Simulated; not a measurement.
# YbS4Mg3, r2SCAN +U: a self-consistent calculation at fixed positions

Program: an electronic-structure code (development build), plane waves with its own PAW datasets. The cell is a stack of two films. It was generated, and needn't be a real material.

## Input

Lengths are in Å, energies in eV and positions fractional. Keys for the starting density, mixing and convergence are left out.

```yaml
crystal:
  lattice:
    - [3.643816, 0.045073, 0.082827]
    - [1.860942, 3.434686, 0.051898]
    - [0.275213, 0.040229, 13.187571]
  atoms:
    - { symbol: Yb, position: [0.23316, 0.182877, 0.202893] }
    - { symbol: S, position: [0.644886, 0.525036, 0.063725] }
    - { symbol: Mg, position: [0.074267, 0.615883, 0.383516] }
    - { symbol: Mg, position: [0.277064, 0.960867, 0.579687] }
    - { symbol: Mg, position: [0.620697, 0.305305, 0.790653] }
    - { symbol: S, position: [0.560196, 0.313707, 0.467443] }
    - { symbol: S, position: [0.933686, 0.656439, 0.694387] }
    - { symbol: S, position: [0.418538, 0.980326, 0.908625] }
kpoints:
  mp_grid: { grid: [6, 5, 2], shift: [0.0, 0.0, 0.5] }
magnetization:
  spin_polarized: true
scf:
  occupations: { method: fermi_dirac }
hamiltonian:
  pseudopotentials: { kind: paw }
  xc: r2scan
  hubbard:
    projectors: all-electron-ortho-atomic
    sites: [{ species: Yb, l: f, u_eff: 4.25 }]
basis:
  ecutwfc: 500
```

## Result

- Free energy: -23213.3235 eV per cell, -2901.6654 eV per atom (its zero depends on the PAW datasets)
- Energy extrapolated to zero smearing: -23213.2542 eV per cell
- Valence electrons: 78
- k-points at the start of the run: 30
- Spin: collinear
- Total spin moment of the cell: about -0.3 μB

Electrons near each atom are the smooth valence density's integral over a sphere (radii in Å: Yb 1.40, S 1.32, Mg 1.40). The spheres may overlap, only waves up to 11 Å⁻¹ are summed, and the values aren't ionic charges. The spin moments are the program's own, from other spheres that don't overlap.

| Atom | Electrons | Spin moment, μB |
|---|---|---|
| Yb 1 | 22.10 | 0.00 |
| S 2 | 5.16 | -0.12 |
| Mg 3 | 9.53 | 0.01 |
| Mg 4 | 8.92 | 0.00 |
| Mg 5 | 9.07 | -0.01 |
| S 6 | 5.65 | 0.01 |
| S 7 | 5.50 | -0.01 |
| S 8 | 5.19 | -0.16 |

Eigenvalues of the Hubbard occupation matrices (spin up; spin down):

- Yb 1 4f: 0.98 0.99 0.99 0.99 0.99 0.99 1.00; 0.98 0.98 0.99 0.99 0.99 0.99 1.00

Long-wave Fourier components of the smooth valence density, as its integral over the cell times exp(-iG·r), in electrons:

| h k l | d, Å | Re | Im |
|---|---|---|---|
| 0 0 1 | 13.178 | -3.82 | -9.67 |
| 0 0 2 | 6.589 | -13.7 | -6.56 |
| 0 0 3 | 4.393 | -15.5 | 3.90 |
| 0 1 0 | 3.411 | 3.13 | -15.6 |
| 0 1 1 | 3.307 | -8.14 | -9.52 |
| 0 1 -1 | 3.298 | 9.98 | -8.33 |
| 0 0 4 | 3.294 | 0.45 | 9.12 |
| 1 1 0 | 3.244 | -11.9 | -6.17 |
| 1 0 0 | 3.181 | -2.51 | -19.3 |
| 1 1 1 | 3.180 | -7.52 | 11.1 |
| 1 1 -1 | 3.120 | 1.51 | -24.3 |
| 1 0 1 | 3.117 | -25.1 | -4.88 |
| 1 0 -1 | 3.067 | 12.6 | 13.7 |
| 0 1 2 | 3.036 | -6.90 | 4.83 |

This state isn't known to be the ground state.
